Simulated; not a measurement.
# TmRh3B, r2SCAN: a self-consistent calculation at fixed positions

Program: an electronic-structure code (development build), plane waves with its own PAW datasets. The cell is a known structure type with other elements put in, then strained and with its atoms displaced. It was generated, and needn't be a real material.

## Input

Lengths are in Å, energies in eV and positions fractional. Keys for the starting density, mixing and convergence are left out.

```yaml
crystal:
  lattice:
    - [4.088682, 0.016895, -0.05068]
    - [0.016895, 4.135723, -0.011119]
    - [-0.05068, -0.011119, 4.143604]
  atoms:
    - { symbol: Tm, position: [0.97607, 0.98343, 0.991617] }
    - { symbol: Rh, position: [0.991604, 0.507851, 0.494069] }
    - { symbol: Rh, position: [0.501065, 0.982477, 0.525998] }
    - { symbol: Rh, position: [0.501569, 0.519209, 0.990438] }
    - { symbol: B, position: [0.512657, 0.511457, 0.495246] }
kpoints:
  mp_grid: { grid: [5, 4, 4], shift: [0.5, 0.5, 0.0] }
magnetization:
  spin_polarized: true
scf:
  occupations: { method: fermi_dirac }
hamiltonian:
  pseudopotentials: { kind: paw }
  xc: r2scan
basis:
  ecutwfc: 500
```

## Result

- Free energy: -32328.7352 eV per cell, -6465.7470 eV per atom (its zero depends on the PAW datasets)
- Energy extrapolated to zero smearing: -32328.6679 eV per cell
- Valence electrons: 77
- k-points at the start of the run: 40
- Spin: collinear
- Total spin moment of the cell: about 2.1 μB

Electrons near each atom are the smooth valence density's integral over a sphere (radii in Å: Tm 1.40, Rh 1.40, B 1.15). The spheres may overlap, only waves up to 11 Å⁻¹ are summed, and the values aren't ionic charges. The spin moments are the program's own, from other spheres that don't overlap.

| Atom | Electrons | Spin moment, μB |
|---|---|---|
| Tm 1 | 20.93 | 1.85 |
| Rh 2 | 16.63 | 0.07 |
| Rh 3 | 16.65 | 0.08 |
| Rh 4 | 16.61 | 0.08 |
| B 5 | 3.66 | -0.01 |

Long-wave Fourier components of the smooth valence density, as its integral over the cell times exp(-iG·r), in electrons:

| h k l | d, Å | Re | Im |
|---|---|---|---|
| 0 0 1 | 4.143 | 3.25 | 3.37 |
| 0 1 0 | 4.136 | 3.06 | 5.78 |
| 1 0 0 | 4.088 | 2.92 | 3.82 |
| 1 0 -1 | 2.946 | 6.01 | 3.58 |
| 0 1 -1 | 2.934 | 6.67 | -1.22 |
| 0 1 1 | 2.919 | 6.00 | 3.41 |
| 1 1 0 | 2.919 | 5.61 | 1.16 |
| 1 -1 0 | 2.896 | 6.20 | 2.01 |
| 1 0 1 | 2.874 | 5.71 | -0.21 |
| 1 1 -1 | 2.410 | 37.6 | 3.24 |
| 1 -1 -1 | 2.389 | 37.9 | 1.31 |
| 1 1 1 | 2.363 | 36.9 | 3.40 |
| 1 -1 1 | 2.358 | 36.9 | 1.55 |
| 0 0 2 | 2.071 | 33.0 | 0.41 |

This state isn't known to be the ground state. An open f shell has many self-consistent states, and a run often ends in a higher one.
